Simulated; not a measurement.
# C4H6, LC-ωPBE: a self-consistent calculation at fixed positions

Program: an electronic-structure code (development build), plane waves with its own PAW datasets. The cell is strained, with displaced atoms. It was generated, and needn't be a real material.

## Input

Lengths are in Å, energies in eV and positions fractional. Keys for the starting density, mixing and convergence are left out.

```yaml
crystal:
  lattice:
    - [3.579989, 3.250869, 0.016004]
    - [3.588478, -3.260282, 0.039776]
    - [0.751751, 0.013711, -4.07914]
  atoms:
    - { symbol: C, position: [0.088017, 0.072936, 0.91587] }
    - { symbol: C, position: [0.914384, 0.915121, 0.073092] }
    - { symbol: C, position: [0.281982, 0.265866, 0.720314] }
    - { symbol: C, position: [0.722858, 0.720372, 0.277686] }
    - { symbol: H, position: [0.262791, 0.261625, 0.459962] }
    - { symbol: H, position: [0.736029, 0.738637, 0.552887] }
    - { symbol: H, position: [0.491626, 0.217173, 0.770512] }
    - { symbol: H, position: [0.791409, 0.520046, 0.224448] }
    - { symbol: H, position: [0.512785, 0.778944, 0.2185] }
    - { symbol: H, position: [0.218363, 0.485658, 0.765761] }
kpoints:
  mp_grid: { grid: [2, 2, 3], shift: [0, 0, 0] }
magnetization:
  spin_polarized: false
scf:
  occupations: { method: gaussian, width: 0.2048 }
hamiltonian:
  pseudopotentials: { kind: paw }
  xc: lc_wpbe
basis:
  ecutwfc: 420
```

## Result

The hybrid ran on the mesh above. Its free energy and density were then corrected to a 4×4×5 mesh, by adding the change that a PBE run showed between the two meshes.

- Free energy: -1100.9889 eV per cell, -110.0989 eV per atom (its zero depends on the PAW datasets)
- Valence electrons: 22
- k-points at the start of the run: 8
- Spin: not polarised

Electrons near each atom are the smooth valence density's integral over a sphere (radii in Å: C 1.06, H 0.66). The spheres may overlap, only waves up to 11 Å⁻¹ are summed, and the values aren't ionic charges.

| Atom | Electrons |
|---|---|
| C 1 | 4.47 |
| C 2 | 4.45 |
| C 3 | 4.68 |
| C 4 | 4.65 |
| H 5 | 0.86 |
| H 6 | 0.78 |
| H 7 | 0.91 |
| H 8 | 0.94 |
| H 9 | 0.88 |
| H 10 | 0.84 |

Long-wave Fourier components of the smooth valence density, as its integral over the cell times exp(-iG·r), in electrons:

| h k l | d, Å | Re | Im |
|---|---|---|---|
| 0 1 0 | 4.795 | 3.36 | 0.20 |
| 1 0 0 | 4.777 | 2.95 | -0.02 |
| 0 0 1 | 4.085 | 3.09 | 0.24 |
| 1 1 0 | 3.530 | -4.49 | -0.03 |
| 1 0 1 | 3.312 | 11.3 | 0.10 |
| 0 1 1 | 3.298 | 11.3 | 0.70 |
| 1 -1 0 | 3.256 | 11.2 | -0.52 |
| 0 1 -1 | 2.950 | -2.92 | -0.10 |
| 1 1 1 | 2.935 | 1.91 | 0.15 |
| 1 0 -1 | 2.932 | -2.97 | 0.10 |
| 1 -1 1 | 2.555 | 1.73 | 0.02 |
| 1 -1 -1 | 2.537 | 1.25 | -0.21 |
| 1 1 -1 | 2.467 | 5.41 | -0.02 |
| 0 2 0 | 2.398 | -2.40 | -0.21 |

This state isn't known to be the ground state.
